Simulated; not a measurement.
# GaTaO3NbF3, BLYP: a self-consistent calculation at fixed positions

Program: an electronic-structure code (development build), plane waves with its own PAW datasets. The cell is a stack of two films. It was generated, and needn't be a real material.

## Input

Lengths are in Å, energies in eV and positions fractional. Keys for the starting density, mixing and convergence are left out.

```yaml
crystal:
  lattice:
    - [3.953955, 0.045181, 0.006455]
    - [0.045181, 3.910652, -0.010715]
    - [0.013207, -0.021923, 7.900144]
  atoms:
    - { symbol: Ga, position: [0.890546, 0.514583, 0.101919] }
    - { symbol: Ta, position: [0.394335, 0.001075, 0.349686] }
    - { symbol: O, position: [0.898902, 0.98516, 0.341441] }
    - { symbol: O, position: [0.371526, 0.502875, 0.343031] }
    - { symbol: O, position: [0.413174, 0.992568, 0.10712] }
    - { symbol: Nb, position: [0.461116, 0.289861, 0.844228] }
    - { symbol: F, position: [0.952556, 0.319192, 0.847953] }
    - { symbol: F, position: [0.460768, 0.795271, 0.849839] }
    - { symbol: F, position: [0.456746, 0.283859, 0.58913] }
kpoints:
  mp_grid: { grid: [5, 5, 3], shift: [0.5, 0.5, 0.5] }
magnetization:
  spin_polarized: false
scf:
  occupations: { method: fermi_dirac, width: 0.0688 }
  lower_state_search: "off"
hamiltonian:
  pseudopotentials: { kind: paw }
  xc: blyp
basis:
  ecutwfc: 420
```

## Result

- Free energy: -22457.9583 eV per cell, -2495.3287 eV per atom (its zero depends on the PAW datasets)
- Energy extrapolated to zero smearing: -22457.9296 eV per cell
- Valence electrons: 78
- k-points at the start of the run: 38
- Spin: not polarised

Electrons near each atom are the smooth valence density's integral over a sphere (radii in Å: Ga 1.40, Ta 1.40, O 0.95, Nb 1.40, F 0.96). The spheres may overlap, only waves up to 11 Å⁻¹ are summed, and the values aren't ionic charges.

| Atom | Electrons |
|---|---|
| Ga 1 | 11.77 |
| Ta 2 | 11.86 |
| O 3 | 5.79 |
| O 4 | 5.82 |
| O 5 | 5.69 |
| Nb 6 | 11.90 |
| F 7 | 6.86 |
| F 8 | 6.84 |
| F 9 | 6.76 |

Long-wave Fourier components of the smooth valence density, as its integral over the cell times exp(-iG·r), in electrons:

| h k l | d, Å | Re | Im |
|---|---|---|---|
| 0 0 1 | 7.900 | 9.76 | -5.83 |
| 1 0 0 | 3.953 | -16.6 | -5.29 |
| 0 0 2 | 3.950 | -7.03 | 16.3 |
| 0 1 0 | 3.910 | -1.24 | -12.2 |
| 1 0 1 | 3.540 | 6.28 | -0.46 |
| 1 0 -1 | 3.530 | 6.32 | 13.4 |
| 0 1 -1 | 3.512 | -19.0 | 7.77 |
| 0 1 1 | 3.496 | 1.46 | -4.73 |
| 1 1 0 | 2.812 | -10.4 | -3.85 |
| 1 0 2 | 2.799 | 9.41 | -5.68 |
| 1 0 -2 | 2.789 | -4.60 | 10.3 |
| 0 1 -2 | 2.787 | -4.44 | -8.38 |
| 0 1 2 | 2.771 | -2.09 | 8.62 |
| 1 -1 0 | 2.748 | -8.62 | -8.04 |

This state isn't known to be the ground state.
